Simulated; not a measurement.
# B2CaAl2, a composed functional: a self-consistent calculation at fixed positions

Program: an electronic-structure code (development build), plane waves with its own PAW datasets. The cell is a known structure type with other elements put in, at an estimated volume. It was generated, and needn't be a real material.

## Input

Lengths are in Å, energies in eV and positions fractional. Keys for the starting density, mixing and convergence are left out.

```yaml
crystal:
  lattice:
    - [0.0, 3.895015, 0.0]
    - [3.895015, 0.0, 0.0]
    - [1.947508, 1.947508, -5.014445]
  atoms:
    - { symbol: B, position: [0.38767, 0.38767, 0.22466] }
    - { symbol: B, position: [0.61233, 0.61233, 0.77534] }
    - { symbol: Ca, position: [0.0, 0.0, 0.0] }
    - { symbol: Al, position: [0.75, 0.25, 0.5] }
    - { symbol: Al, position: [0.25, 0.75, 0.5] }
kpoints:
  mp_grid: { grid: [3, 3, 2], shift: [0, 0, 0] }
magnetization:
  spin_polarized: false
scf:
  occupations: { method: cold, width: 0.0268 }
hamiltonian:
  pseudopotentials: { kind: paw }
  xc:
    exchange: pbe
    correlation: pbe
    exx: { coeff: 0.435, omega: 0.264 }
basis:
  ecutwfc: 420
```

## Result

The hybrid ran on the mesh above. Its free energy and density were then corrected to a 5×5×4 mesh, by adding the change that a PBE run showed between the two meshes.

- Free energy: -3206.5864 eV per cell, -641.3173 eV per atom (its zero depends on the PAW datasets)
- Valence electrons: 22
- k-points at the start of the run: 8
- Spin: not polarised

Electrons near each atom are the smooth valence density's integral over a sphere (radii in Å: B 1.15, Ca 1.40, Al 1.40). The spheres may overlap, only waves up to 11 Å⁻¹ are summed, and the values aren't ionic charges.

| Atom | Electrons |
|---|---|
| B 1 | 2.55 |
| B 2 | 2.55 |
| Ca 3 | 8.46 |
| Al 4 | 2.28 |
| Al 5 | 2.28 |

Long-wave Fourier components of the smooth valence density, as its integral over the cell times exp(-iG·r), in electrons:

| h k l | d, Å | Re | Im |
|---|---|---|---|
| 0 0 1 | 5.014 | 5.14 | 0.00 |
| 0 1 1 | 3.631 | 3.69 | 0.00 |
| 1 0 1 | 3.631 | 3.69 | 0.00 |
| 0 1 0 | 3.631 | 3.68 | 0.00 |
| 1 0 0 | 3.631 | 3.68 | 0.00 |
| 1 1 1 | 2.754 | 6.80 | 0.00 |
| 1 -1 0 | 2.754 | 6.80 | 0.00 |
| 0 1 2 | 2.537 | 5.95 | 0.00 |
| 0 1 -1 | 2.537 | 5.95 | 0.00 |
| 1 0 2 | 2.537 | 5.95 | 0.00 |
| 1 0 -1 | 2.537 | 5.95 | 0.00 |
| 0 0 2 | 2.507 | 3.08 | 0.00 |
| 1 -1 1 | 2.414 | 4.91 | 0.00 |
| 1 -1 -1 | 2.414 | 4.91 | 0.00 |

This state isn't known to be the ground state.
